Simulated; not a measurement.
# Ga4Zr, r2SCAN: a self-consistent calculation at fixed positions

Program: an electronic-structure code (development build), plane waves with its own PAW datasets. The cell is a known structure type with other elements put in, at an estimated volume. It was generated, and needn't be a real material.

## Input

Lengths are in Å, energies in eV and positions fractional. Keys for the starting density, mixing and convergence are left out.

```yaml
crystal:
  lattice:
    - [0.0, 4.279027, 0.0]
    - [4.279027, 0.0, 0.0]
    - [2.139513, 2.139513, -5.07196]
  atoms:
    - { symbol: Ga, position: [0.75, 0.25, 0.5] }
    - { symbol: Ga, position: [0.25, 0.75, 0.5] }
    - { symbol: Ga, position: [0.377, 0.377, 0.246] }
    - { symbol: Ga, position: [0.623, 0.623, 0.754] }
    - { symbol: Zr, position: [0.0, 0.0, 0.0] }
kpoints:
  mp_grid: { grid: [5, 5, 4], shift: [0.0, 0.0, 0.5] }
magnetization:
  spin_polarized: false
scf:
  occupations: { method: gaussian, width: 0.0675 }
  lower_state_search: "off"
hamiltonian:
  pseudopotentials: { kind: paw }
  xc: r2scan
basis:
  ecutwfc: 500
```

## Result

- Free energy: -19355.8390 eV per cell, -3871.1678 eV per atom (its zero depends on the PAW datasets)
- Energy extrapolated to zero smearing: -19355.8362 eV per cell
- Valence electrons: 64
- k-points at the start of the run: 30
- Spin: not polarised

Electrons near each atom are the smooth valence density's integral over a sphere (radii in Å: Ga 1.40, Zr 1.40). The spheres may overlap, only waves up to 11 Å⁻¹ are summed, and the values aren't ionic charges.

| Atom | Electrons |
|---|---|
| Ga 1 | 12.24 |
| Ga 2 | 12.24 |
| Ga 3 | 12.38 |
| Ga 4 | 12.38 |
| Zr 5 | 9.73 |

Long-wave Fourier components of the smooth valence density, as its integral over the cell times exp(-iG·r), in electrons:

| h k l | d, Å | Re | Im |
|---|---|---|---|
| 0 0 1 | 5.072 | -12.9 | 0.00 |
| 0 1 1 | 3.943 | -7.25 | 0.00 |
| 1 0 1 | 3.943 | -7.25 | 0.00 |
| 0 1 0 | 3.943 | -7.25 | 0.00 |
| 1 0 0 | 3.943 | -7.25 | 0.00 |
| 1 1 1 | 3.026 | 5.87 | 0.00 |
| 1 -1 0 | 3.026 | 5.88 | 0.00 |
| 0 1 2 | 2.653 | 16.5 | 0.00 |
| 0 1 -1 | 2.653 | 16.5 | 0.00 |
| 1 0 2 | 2.653 | 16.5 | 0.00 |
| 1 0 -1 | 2.653 | 16.5 | 0.00 |
| 1 1 0 | 2.599 | 21.9 | 0.00 |
| 1 1 2 | 2.599 | 21.9 | 0.00 |
| 1 -1 1 | 2.599 | 21.9 | 0.00 |

This state isn't known to be the ground state.
